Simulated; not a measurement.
# H8Na2Ga2Tl2Ni2, r2SCAN: a self-consistent calculation at fixed positions

Program: an electronic-structure code (development build), plane waves with its own PAW datasets. The cell is a stack of two films. It was generated, and needn't be a real material.

## Input

Lengths are in Å, energies in eV and positions fractional. Keys for the starting density, mixing and convergence are left out.

```yaml
crystal:
  lattice:
    - [4.732619, 0.070483, -0.100173]
    - [-0.096418, -6.196359, -0.106201]
    - [-0.200994, 0.155769, 9.111603]
  atoms:
    - { symbol: H, position: [0.795236, 0.855793, 0.113106] }
    - { symbol: H, position: [0.486251, 0.346444, 0.483715] }
    - { symbol: H, position: [0.78812, 0.362059, 0.10624] }
    - { symbol: H, position: [0.436845, 0.868221, 0.503178] }
    - { symbol: H, position: [0.273161, 0.668429, 0.199473] }
    - { symbol: H, position: [0.955454, 0.192021, 0.403616] }
    - { symbol: H, position: [0.934993, 0.525203, 0.416559] }
    - { symbol: H, position: [0.301041, 0.046214, 0.18151] }
    - { symbol: Na, position: [0.013847, 0.871781, 0.398174] }
    - { symbol: Na, position: [0.227832, 0.386512, 0.224341] }
    - { symbol: Ga, position: [0.430914, 0.852149, 0.099848] }
    - { symbol: Ga, position: [0.795474, 0.353833, 0.508226] }
    - { symbol: Tl, position: [0.471946, 0.609556, 0.923523] }
    - { symbol: Tl, position: [0.995757, 0.115435, 0.798756] }
    - { symbol: Ni, position: [0.493116, 0.352556, 0.665106] }
    - { symbol: Ni, position: [0.504367, 0.86177, 0.693522] }
kpoints:
  mp_grid: { grid: [4, 3, 2], shift: [0.5, 0.0, 0.5] }
magnetization:
  spin_polarized: false
scf:
  occupations: { method: fermi_dirac, width: 0.0395 }
  lower_state_search: "off"
hamiltonian:
  pseudopotentials: { kind: paw }
  xc: r2scan
basis:
  ecutwfc: 500
```

## Result

- Free energy: -45285.7166 eV per cell, -2830.3573 eV per atom (its zero depends on the PAW datasets)
- Energy extrapolated to zero smearing: -45285.6991 eV per cell
- Valence electrons: 114
- k-points at the start of the run: 12
- Spin: not polarised

Electrons near each atom are the smooth valence density's integral over a sphere (radii in Å: H 0.66, Na 1.40, Ga 1.40, Tl 1.40, Ni 1.38). The spheres may overlap, only waves up to 11 Å⁻¹ are summed, and the values aren't ionic charges.

| Atom | Electrons |
|---|---|
| H 1 | 0.63 |
| H 2 | 0.77 |
| H 3 | 0.55 |
| H 4 | 0.61 |
| H 5 | 0.70 |
| H 6 | 0.71 |
| H 7 | 0.73 |
| H 8 | 0.70 |
| Na 9 | 8.25 |
| Na 10 | 8.32 |
| Ga 11 | 12.69 |
| Ga 12 | 12.86 |
| Tl 13 | 11.45 |
| Tl 14 | 11.19 |
| Ni 15 | 17.63 |
| Ni 16 | 17.24 |

Long-wave Fourier components of the smooth valence density, as its integral over the cell times exp(-iG·r), in electrons:

| h k l | d, Å | Re | Im |
|---|---|---|---|
| 0 0 1 | 9.101 | -9.84 | 23.9 |
| 0 1 0 | 6.191 | -0.25 | -0.56 |
| 0 1 -1 | 5.205 | -3.00 | 14.2 |
| 0 1 1 | 5.037 | 11.2 | 20.7 |
| 1 0 0 | 4.728 | -29.8 | -3.69 |
| 0 0 2 | 4.551 | -11.3 | -18.6 |
| 1 0 -1 | 4.273 | 2.18 | 8.83 |
| 1 0 1 | 4.122 | -18.2 | -38.4 |
| 1 -1 0 | 3.816 | 0.20 | 13.7 |
| 0 1 -2 | 3.730 | -7.06 | 4.08 |
| 1 1 0 | 3.701 | 16.3 | -18.2 |
| 0 1 2 | 3.607 | -12.3 | 4.91 |
| 1 -1 -1 | 3.537 | 8.16 | 14.8 |
| 1 -1 1 | 3.502 | 1.10 | 27.6 |

This state isn't known to be the ground state.
